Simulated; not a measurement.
# Nd8Au4P8O4, a composed functional: a self-consistent calculation at fixed positions

Program: an electronic-structure code (development build), plane waves with its own PAW datasets. The cell is disordered. It was generated, and needn't be a real material.

## Input

Lengths are in Å, energies in eV and positions fractional. Keys for the starting density, mixing and convergence are left out.

```yaml
crystal:
  lattice:
    - [7.470012, 0.489792, 0.140435]
    - [-0.366146, 8.956451, -0.325677]
    - [-0.672103, 0.895834, 7.437903]
  atoms:
    - { symbol: Nd, position: [0.897514, 0.047543, 0.771526] }
    - { symbol: Nd, position: [0.23276, 0.587514, 0.922548] }
    - { symbol: Nd, position: [0.14227, 0.504283, 0.488266] }
    - { symbol: Nd, position: [0.406943, 0.813913, 0.475948] }
    - { symbol: Nd, position: [0.71461, 0.304735, 0.443547] }
    - { symbol: Nd, position: [0.844374, 0.927351, 0.21332] }
    - { symbol: Nd, position: [0.011486, 0.289009, 0.113224] }
    - { symbol: Nd, position: [0.68568, 0.610338, 0.035659] }
    - { symbol: Au, position: [0.546507, 0.898646, 0.831553] }
    - { symbol: Au, position: [0.864898, 0.455638, 0.760051] }
    - { symbol: Au, position: [0.502588, 0.174831, 0.901742] }
    - { symbol: Au, position: [0.785736, 0.743422, 0.674391] }
    - { symbol: P, position: [0.405054, 0.816572, 0.102927] }
    - { symbol: P, position: [0.468003, 0.346289, 0.135498] }
    - { symbol: P, position: [0.207993, 0.192837, 0.446101] }
    - { symbol: P, position: [0.248674, 0.006712, 0.937962] }
    - { symbol: P, position: [0.528289, 0.434428, 0.772202] }
    - { symbol: P, position: [0.797361, 0.63514, 0.393252] }
    - { symbol: P, position: [0.340105, 0.116998, 0.191928] }
    - { symbol: P, position: [0.462227, 0.539555, 0.315358] }
    - { symbol: O, position: [0.598986, 0.564276, 0.553876] }
    - { symbol: O, position: [0.686982, 0.191246, 0.137297] }
    - { symbol: O, position: [0.305376, 0.314914, 0.730939] }
    - { symbol: O, position: [0.081661, 0.286786, 0.77648] }
kpoints:
  mp_grid: { grid: [3, 2, 3], shift: [0.5, 0.0, 0.5] }
magnetization:
  spin_polarized: false
scf:
  occupations: { method: fermi_dirac }
  lower_state_search: "off"
hamiltonian:
  pseudopotentials: { kind: paw }
  xc: { exchange: { rpw86: 0.87, pbe: 0.13 }, correlation: pbe }
basis:
  ecutwfc: 420
```

## Result

- Free energy: -120349.9093 eV per cell, -5014.5796 eV per atom (its zero depends on the PAW datasets)
- Energy extrapolated to zero smearing: -120347.7376 eV per cell
- Valence electrons: 252
- k-points at the start of the run: 10
- Spin: not polarised

Electrons near each atom are the smooth valence density's integral over a sphere (radii in Å: Nd 1.40, Au 1.40, P 1.39, O 0.95). The spheres may overlap, only waves up to 11 Å⁻¹ are summed, and the values aren't ionic charges.

| Atom | Electrons |
|---|---|
| Nd 1 | 11.56 |
| Nd 2 | 11.56 |
| Nd 3 | 11.62 |
| Nd 4 | 11.55 |
| Nd 5 | 11.60 |
| Nd 6 | 11.50 |
| Nd 7 | 11.61 |
| Nd 8 | 11.72 |
| Au 9 | 18.12 |
| Au 10 | 18.08 |
| Au 11 | 18.17 |
| Au 12 | 18.04 |
| P 13 | 4.80 |
| P 14 | 4.88 |
| P 15 | 4.36 |
| P 16 | 4.75 |
| P 17 | 4.80 |
| P 18 | 4.77 |
| P 19 | 4.78 |
| P 20 | 4.83 |
| O 21 | 5.67 |
| O 22 | 5.59 |
| O 23 | 5.54 |
| O 24 | 5.54 |

Long-wave Fourier components of the smooth valence density, as the integral over the cell of the density times exp(-iG·r), in electrons:

| h k l | d, Å | Re | Im |
|---|---|---|---|
| 0 1 0 | 8.932 | -17.2 | -6.35 |
| 0 0 1 | 7.478 | 18.4 | 43.5 |
| 1 0 0 | 7.469 | -18.6 | 35.7 |
| 0 1 1 | 6.001 | 13.1 | -21.4 |
| 1 1 0 | 5.815 | -31.7 | -11.8 |
| 1 -1 0 | 5.649 | -4.26 | 15.1 |
| 0 1 -1 | 5.499 | 25.3 | -11.4 |
| 1 0 -1 | 5.465 | 0.13 | -0.13 |
| 1 0 1 | 5.120 | -24.6 | -4.03 |
| 1 -1 -1 | 4.754 | -6.33 | 3.48 |
| 1 1 1 | 4.606 | -3.29 | -24.0 |
| 1 1 -1 | 4.575 | -10.1 | 40.2 |
| 0 2 0 | 4.466 | -5.98 | 6.20 |
| 1 -1 1 | 4.295 | -4.54 | -3.57 |

This state isn't known to be the ground state. Spin polarisation was switched off, and a magnetic state may lie much lower.
